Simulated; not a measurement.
# Tb6In2Ni2, PBE +U: a self-consistent calculation at fixed positions

Program: an electronic-structure code (development build), plane waves with its own PAW datasets. The cell is a known structure type with other elements put in, at an estimated volume. It was generated, and needn't be a real material.

## Input

Lengths are in Å, energies in eV and positions fractional. Keys for the starting density, mixing and convergence are left out.

```yaml
crystal:
  lattice:
    - [4.8110297, 4.8110297, 0.0]
    - [0.0, 4.8110297, 4.8110297]
    - [4.8110297, 0.0, 4.8110297]
  atoms:
    - { symbol: Tb, position: [0.0, 0.5, 0.5], spin: 6.0 }
    - { symbol: Tb, position: [0.5, 0.0, 0.0], spin: 6.0 }
    - { symbol: Tb, position: [0.0, 0.5, 0.0], spin: 6.0 }
    - { symbol: Tb, position: [0.5, 0.0, 0.5], spin: 6.0 }
    - { symbol: Tb, position: [0.0, 0.0, 0.5], spin: 6.0 }
    - { symbol: Tb, position: [0.5, 0.5, 0.0], spin: 6.0 }
    - { symbol: In, position: [0.0, 0.0, 0.0] }
    - { symbol: In, position: [0.5, 0.5, 0.5] }
    - { symbol: Ni, position: [0.25, 0.25, 0.25], spin: 2.0 }
    - { symbol: Ni, position: [0.75, 0.75, 0.75], spin: 2.0 }
kpoints:
  mp_grid: { grid: [3, 3, 3], shift: [0.0, 0.0, 0.0] }
magnetization:
  spin_polarized: true
scf:
  occupations: { method: cold, width: 0.0454 }
hamiltonian:
  pseudopotentials: { kind: paw }
  xc: pbe
  hubbard:
    projectors: all-electron-ortho-atomic
    sites:
      - { species: Ni, l: d, u_eff: 4.21 }
      - { species: Tb, l: f, u_eff: 5.89 }
basis:
  ecutwfc: 420
```

## Result

- Free energy: -82530.0474 eV per cell, -8253.0047 eV per atom (its zero depends on the PAW datasets)
- Energy extrapolated to zero smearing: -82530.0472 eV per cell
- Valence electrons: 176
- k-points at the start of the run: 14 (the crystal's symmetry wasn't imposed)
- Spin: collinear
- Total spin moment of the cell: about 39.6 μB

Electrons near each atom are the smooth valence density's integral over a sphere (radii in Å: Tb 1.40, In 1.40, Ni 1.38). The spheres may overlap, only waves up to 11 Å⁻¹ are summed, and the values aren't ionic charges. The spin moments are the program's own, from other spheres that don't overlap.

| Atom | Electrons | Spin moment, μB |
|---|---|---|
| Tb 1 | 17.01 | 6.07 |
| Tb 2 | 17.01 | 6.07 |
| Tb 3 | 17.01 | 6.07 |
| Tb 4 | 17.01 | 6.07 |
| Tb 5 | 17.01 | 6.07 |
| Tb 6 | 17.01 | 6.07 |
| In 7 | 11.53 | 0.02 |
| In 8 | 11.53 | 0.02 |
| Ni 9 | 18.72 | 0.09 |
| Ni 10 | 18.72 | 0.09 |

Long-wave Fourier components of the smooth valence density, as its integral over the cell times exp(-iG·r), in electrons:

| h k l | d, Å | Re | Im |
|---|---|---|---|
| 0 1 1 | 4.811 | -41.8 | 0.00 |
| 1 0 1 | 4.811 | -41.8 | 0.00 |
| 1 1 0 | 4.811 | -41.8 | 0.00 |
| 0 1 -1 | 3.402 | 20.7 | 0.00 |
| 1 0 -1 | 3.402 | 20.7 | 0.00 |
| 1 1 2 | 3.402 | 20.7 | 0.00 |
| 1 2 1 | 3.402 | 20.7 | 0.00 |
| 1 -1 0 | 3.402 | 20.7 | 0.00 |
| 2 1 1 | 3.402 | 20.7 | 0.00 |
| 0 0 2 | 2.778 | 52.2 | 0.00 |
| 0 2 0 | 2.778 | 52.2 | 0.00 |
| 2 0 0 | 2.778 | 52.2 | 0.00 |
| 2 2 2 | 2.778 | 52.2 | 0.00 |
| 0 2 2 | 2.405 | 92.7 | 0.00 |

This state isn't known to be the ground state. An open f shell has many self-consistent states, and a run often ends in a higher one.
